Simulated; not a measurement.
# Cl8Os2, PBE: a self-consistent calculation at fixed positions

Program: an electronic-structure code (development build), plane waves with its own PAW datasets. The cell is strained, with displaced atoms. It was generated, and needn't be a real material.

## Input

Lengths are in Å, energies in eV and positions fractional. Keys for the starting density, mixing and convergence are left out.

```yaml
crystal:
  lattice:
    - [3.927732, 4.229551, -0.014616]
    - [3.847409, -4.153058, 0.010024]
    - [0.004124, 0.021071, -7.110098]
  atoms:
    - { symbol: Cl, position: [0.192746, 0.814032, 0.250974] }
    - { symbol: Cl, position: [0.1889, 0.800247, 0.751613] }
    - { symbol: Cl, position: [0.823007, 0.187408, 0.255731] }
    - { symbol: Cl, position: [0.806177, 0.19534, 0.751246] }
    - { symbol: Os, position: [0.002733, 0.986582, 0.001963] }
    - { symbol: Os, position: [0.001327, 0.007628, 0.496444] }
    - { symbol: Cl, position: [0.283165, 0.285297, 0.996381] }
    - { symbol: Cl, position: [0.271356, 0.285013, 0.503146] }
    - { symbol: Cl, position: [0.719077, 0.719747, 0.002545] }
    - { symbol: Cl, position: [0.722731, 0.72287, 0.496477] }
kpoints:
  mp_grid: { grid: [3, 3, 3], shift: [0.0, 0.5, 0.0] }
magnetization:
  spin_polarized: false
scf:
  occupations: { method: fermi_dirac }
  lower_state_search: "off"
hamiltonian:
  pseudopotentials: { kind: paw }
  xc: pbe
basis:
  ecutwfc: 420
```

## Result

- Free energy: -31408.0574 eV per cell, -3140.8057 eV per atom (its zero depends on the PAW datasets)
- Energy extrapolated to zero smearing: -31407.8582 eV per cell
- Valence electrons: 88
- k-points at the start of the run: 14
- Spin: not polarised

Electrons near each atom are the smooth valence density's integral over a sphere (radii in Å: Cl 1.28, Os 1.40). The spheres may overlap, only waves up to 11 Å⁻¹ are summed, and the values aren't ionic charges.

| Atom | Electrons |
|---|---|
| Cl 1 | 6.30 |
| Cl 2 | 6.26 |
| Cl 3 | 6.33 |
| Cl 4 | 6.23 |
| Os 5 | 15.06 |
| Os 6 | 15.18 |
| Cl 7 | 6.25 |
| Cl 8 | 6.35 |
| Cl 9 | 6.33 |
| Cl 10 | 6.30 |

Long-wave Fourier components of the smooth valence density, as its integral over the cell times exp(-iG·r), in electrons:

| h k l | d, Å | Re | Im |
|---|---|---|---|
| 0 0 1 | 7.110 | -0.13 | -0.43 |
| 1 0 0 | 5.756 | 31.4 | -0.52 |
| 0 1 0 | 5.645 | 30.0 | 0.58 |
| 1 0 1 | 4.484 | -0.41 | -1.06 |
| 1 0 -1 | 4.463 | -0.69 | 0.53 |
| 0 1 -1 | 4.428 | -0.53 | 2.74 |
| 0 1 1 | 4.414 | 0.15 | 0.62 |
| 1 -1 0 | 4.191 | 28.5 | 0.08 |
| 1 1 0 | 3.887 | 22.9 | 0.16 |
| 1 -1 1 | 3.620 | 0.29 | -2.94 |
| 1 -1 -1 | 3.601 | -0.23 | -0.85 |
| 0 0 2 | 3.555 | 20.7 | 0.81 |
| 1 1 1 | 3.412 | -0.72 | 1.06 |
| 1 1 -1 | 3.409 | 0.84 | 1.77 |

This state isn't known to be the ground state.
